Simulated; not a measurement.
# As2Li6, PBE: a self-consistent calculation at fixed positions

Program: an electronic-structure code (development build), plane waves with its own PAW datasets. The cell is a known structure type with other elements put in, at an estimated volume. It was generated, and needn't be a real material.

## Input

Lengths are in Å, energies in eV and positions fractional. Keys for the starting density, mixing and convergence are left out.

```yaml
crystal:
  lattice:
    - [4.396139, 0.0, 0.0]
    - [-2.19807, 3.807169, 0.0]
    - [0.0, 0.0, 7.771936]
  atoms:
    - { symbol: As, position: [0.3333, 0.6667, 0.25] }
    - { symbol: As, position: [0.6666, 0.3333, 0.75] }
    - { symbol: Li, position: [0.0, 0.0, 0.25] }
    - { symbol: Li, position: [0.0, 0.0, 0.75] }
    - { symbol: Li, position: [0.3333, 0.6667, 0.583] }
    - { symbol: Li, position: [0.6666, 0.3333, 0.083] }
    - { symbol: Li, position: [0.3333, 0.6667, 0.917] }
    - { symbol: Li, position: [0.6667, 0.3334, 0.417] }
kpoints:
  mp_grid: { grid: [5, 5, 3], shift: [0.0, 0.0, 0.0] }
magnetization:
  spin_polarized: false
scf:
  occupations: { method: fermi_dirac }
  lower_state_search: "off"
hamiltonian:
  pseudopotentials: { kind: paw }
  xc: pbe
basis:
  ecutwfc: 420
```

## Result

- Free energy: -10946.1570 eV per cell, -1368.2696 eV per atom (its zero depends on the PAW datasets)
- Energy extrapolated to zero smearing: -10946.1565 eV per cell
- Valence electrons: 48
- k-points at the start of the run: 38
- Spin: not polarised

Electrons near each atom are the smooth valence density's integral over a sphere (radii in Å: As 1.40, Li 1.40). The spheres may overlap, only waves up to 11 Å⁻¹ are summed, and the values aren't ionic charges.

| Atom | Electrons |
|---|---|
| As 1 | 14.13 |
| As 2 | 14.13 |
| Li 3 | 2.84 |
| Li 4 | 2.84 |
| Li 5 | 2.69 |
| Li 6 | 2.69 |
| Li 7 | 2.69 |
| Li 8 | 2.69 |

Long-wave Fourier components of the smooth valence density, as its integral over the cell times exp(-iG·r), in electrons:

| h k l | d, Å | Re | Im |
|---|---|---|---|
| 0 0 2 | 3.886 | -23.6 | 0.00 |
| 0 1 0 | 3.807 | -11.7 | 0.00 |
| 1 -1 0 | 3.807 | -11.7 | -0.01 |
| 1 0 0 | 3.807 | -11.7 | 0.00 |
| 0 1 1 | 3.419 | 15.6 | 0.00 |
| 0 1 -1 | 3.419 | -15.6 | 0.00 |
| 1 -1 1 | 3.419 | 15.6 | 0.00 |
| 1 -1 -1 | 3.419 | -15.6 | 0.00 |
| 1 0 1 | 3.419 | -15.6 | -0.01 |
| 1 0 -1 | 3.419 | 15.6 | 0.00 |
| 0 1 2 | 2.720 | 4.04 | 0.00 |
| 0 1 -2 | 2.720 | 4.04 | 0.00 |
| 1 -1 2 | 2.720 | 4.05 | 0.00 |
| 1 -1 -2 | 2.720 | 4.05 | 0.00 |

This state isn't known to be the ground state.
